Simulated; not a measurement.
# Zn8F15, r2SCAN: a self-consistent calculation at fixed positions

Program: an electronic-structure code (development build), plane waves with its own PAW datasets. The cell is a crystal's, with a point defect. It was generated, and needn't be a real material.

## Input

Lengths are in Å, energies in eV and positions fractional. Keys for the starting density, mixing and convergence are left out.

```yaml
crystal:
  lattice:
    - [4.65715464, 4.65715464, 0.0]
    - [-4.65715464, 4.65715464, 0.0]
    - [0.0, 0.0, 6.14744413]
  atoms:
    - { symbol: Zn, position: [0.0, 0.0, 0.0], spin: 0.3333 }
    - { symbol: Zn, position: [0.0, 0.0, 0.5], spin: 0.3333 }
    - { symbol: Zn, position: [0.5, 0.5, 0.0] }
    - { symbol: Zn, position: [0.5, 0.5, 0.5] }
    - { symbol: Zn, position: [0.5, 0.0, 0.25] }
    - { symbol: Zn, position: [0.5, 0.0, 0.75] }
    - { symbol: Zn, position: [0.0, 0.5, 0.25] }
    - { symbol: Zn, position: [0.0, 0.5, 0.75], spin: 0.3333 }
    - { symbol: F, position: [0.304, 0.0, 0.0] }
    - { symbol: F, position: [0.304, 0.0, 0.5] }
    - { symbol: F, position: [0.804, 0.5, 0.0] }
    - { symbol: F, position: [0.804, 0.5, 0.5] }
    - { symbol: F, position: [0.696, 0.0, 0.0] }
    - { symbol: F, position: [0.696, 0.0, 0.5] }
    - { symbol: F, position: [0.196, 0.5, 0.0] }
    - { symbol: F, position: [0.196, 0.5, 0.5] }
    - { symbol: F, position: [0.5, 0.696, 0.25] }
    - { symbol: F, position: [0.5, 0.696, 0.75] }
    - { symbol: F, position: [0.0, 0.196, 0.25] }
    - { symbol: F, position: [0.0, 0.196, 0.75] }
    - { symbol: F, position: [0.5, 0.304, 0.25] }
    - { symbol: F, position: [0.5, 0.304, 0.75] }
    - { symbol: F, position: [0.0, 0.804, 0.25] }
kpoints:
  mp_grid: { grid: [3, 3, 3], shift: [0.0, 0.0, 0.5] }
magnetization:
  spin_polarized: true
scf:
  occupations: { method: fermi_dirac }
hamiltonian:
  pseudopotentials: { kind: paw }
  xc: r2scan
basis:
  ecutwfc: 500
```

## Result

- Free energy: -38764.3961 eV per cell, -1685.4085 eV per atom (its zero depends on the PAW datasets)
- Energy extrapolated to zero smearing: -38764.3793 eV per cell
- Valence electrons: 201
- k-points at the start of the run: 8
- Spin: collinear

Electrons near each atom are the smooth valence density's integral over a sphere (radii in Å: Zn 1.40, F 0.96). The spheres may overlap, only waves up to 11 Å⁻¹ are summed, and the values aren't ionic charges. The spin moments are the program's own, from other spheres that don't overlap.

| Atom | Electrons | Spin moment, μB |
|---|---|---|
| Zn 1 | 11.53 | 0.03 |
| Zn 2 | 11.53 | 0.03 |
| Zn 3 | 11.70 | 0.00 |
| Zn 4 | 11.70 | 0.00 |
| Zn 5 | 11.70 | 0.00 |
| Zn 6 | 11.70 | 0.00 |
| Zn 7 | 11.70 | 0.00 |
| Zn 8 | 11.52 | 0.03 |
| F 9 | 6.77 | 0.01 |
| F 10 | 6.77 | 0.01 |
| F 11 | 6.77 | 0.01 |
| F 12 | 6.77 | 0.01 |
| F 13 | 6.77 | 0.01 |
| F 14 | 6.77 | 0.01 |
| F 15 | 6.77 | 0.01 |
| F 16 | 6.77 | 0.01 |
| F 17 | 6.78 | 0.00 |
| F 18 | 6.78 | 0.00 |
| F 19 | 6.78 | 0.00 |
| F 20 | 6.77 | 0.03 |
| F 21 | 6.78 | 0.00 |
| F 22 | 6.78 | 0.00 |
| F 23 | 6.77 | 0.02 |

Long-wave Fourier components of the smooth valence density, as its integral over the cell times exp(-iG·r), in electrons:

| h k l | d, Å | Re | Im |
|---|---|---|---|
| 0 1 0 | 6.586 | -2.21 | -6.27 |
| 1 0 0 | 6.586 | -6.67 | 0.00 |
| 0 0 1 | 6.147 | 0.00 | -6.61 |
| 1 1 0 | 4.657 | -2.09 | -5.94 |
| 1 -1 0 | 4.657 | -2.09 | 5.94 |
| 0 1 1 | 4.494 | 5.91 | -2.07 |
| 0 1 -1 | 4.494 | -5.91 | 2.07 |
| 1 0 1 | 4.494 | 0.00 | -6.27 |
| 1 0 -1 | 4.494 | 0.00 | 6.27 |
| 1 1 1 | 3.712 | 5.60 | -1.96 |
| 1 1 -1 | 3.712 | -5.60 | 1.96 |
| 1 -1 1 | 3.712 | -5.60 | -1.96 |
| 1 -1 -1 | 3.712 | 5.60 | 1.96 |
| 0 2 0 | 3.293 | 84.4 | -3.57 |

This state isn't known to be the ground state.
